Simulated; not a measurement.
# WSrO6Co, PBE +U: a self-consistent calculation at fixed positions

Program: an electronic-structure code (development build), plane waves with its own PAW datasets. The cell is a crystal's, with a point defect. It was generated, and needn't be a real material.

## Input

Lengths are in Å, energies in eV and positions fractional. Keys for the starting density, mixing and convergence are left out.

```yaml
crystal:
  lattice:
    - [0.009023, 3.805725, 4.0218]
    - [3.936362, -0.028473, 4.059296]
    - [3.900504, 3.807363, 0.007384]
  atoms:
    - { symbol: W, position: [0.992335, 0.999291, 0.997257], spin: 1.0 }
    - { symbol: Sr, position: [0.252367, 0.245863, 0.260122] }
    - { symbol: O, position: [0.765048, 0.237659, 0.244186] }
    - { symbol: O, position: [0.246443, 0.775007, 0.244563] }
    - { symbol: O, position: [0.248978, 0.759285, 0.749241] }
    - { symbol: O, position: [0.725348, 0.288977, 0.728707] }
    - { symbol: O, position: [0.236662, 0.231853, 0.764079] }
    - { symbol: O, position: [0.75596, 0.758911, 0.247462] }
    - { symbol: Co, position: [0.514704, 0.503299, 0.477031], spin: -3.0 }
kpoints:
  mp_grid: { grid: [4, 4, 4], shift: [0.5, 0.5, 0.5] }
magnetization:
  spin_polarized: true
scf:
  occupations: { method: fermi_dirac }
  lower_state_search: "off"
hamiltonian:
  pseudopotentials: { kind: paw }
  xc: pbe
  hubbard:
    projectors: all-electron-ortho-atomic
    sites: [{ species: Co, l: d, u_eff: 1.41 }]
basis:
  ecutwfc: 420
```

## Result

- Free energy: -22460.0193 eV per cell, -2495.5577 eV per atom (its zero depends on the PAW datasets)
- Energy extrapolated to zero smearing: -22459.9571 eV per cell
- Valence electrons: 77
- k-points at the start of the run: 32
- Spin: collinear
- Total spin moment of the cell: about -3.9 μB

Electrons near each atom are the smooth valence density's integral over a sphere (radii in Å: W 1.40, Sr 1.40, O 0.95, Co 1.39). The spheres may overlap, only waves up to 11 Å⁻¹ are summed, and the values aren't ionic charges. The spin moments are the program's own, from other spheres that don't overlap.

| Atom | Electrons | Spin moment, μB |
|---|---|---|
| W 1 | 13.33 | 0.01 |
| Sr 2 | 8.01 | 0.00 |
| O 3 | 5.71 | -0.15 |
| O 4 | 5.69 | -0.19 |
| O 5 | 5.67 | -0.13 |
| O 6 | 5.67 | -0.28 |
| O 7 | 5.64 | -0.22 |
| O 8 | 5.69 | -0.16 |
| Co 9 | 17.20 | -2.42 |

Eigenvalues of the Hubbard occupation matrices (spin up; spin down):

- Co 9 3d: 0.26 0.36 0.37 0.41 0.86; 0.84 0.97 0.99 0.99 0.99

Long-wave Fourier components of the smooth valence density, as its integral over the cell times exp(-iG·r), in electrons:

| h k l | d, Å | Re | Im |
|---|---|---|---|
| 0 1 0 | 4.566 | -3.06 | -6.16 |
| 1 1 1 | 4.522 | -3.52 | 6.85 |
| 0 0 1 | 4.511 | -4.53 | -8.54 |
| 1 0 0 | 4.510 | -4.00 | -4.90 |
| 1 1 0 | 4.037 | 27.0 | -3.20 |
| 0 1 1 | 3.914 | 26.7 | 0.55 |
| 1 0 1 | 3.821 | 26.9 | -0.35 |
| 1 2 1 | 2.826 | 14.2 | -1.78 |
| 1 0 -1 | 2.794 | 13.8 | -2.31 |
| 0 1 -1 | 2.785 | 14.4 | 0.11 |
| 2 1 1 | 2.764 | 14.1 | -1.59 |
| 1 -1 0 | 2.743 | 14.4 | -2.76 |
| 1 1 2 | 2.724 | 13.7 | 1.42 |
| 1 2 0 | 2.429 | -6.80 | 5.10 |

This state isn't known to be the ground state.
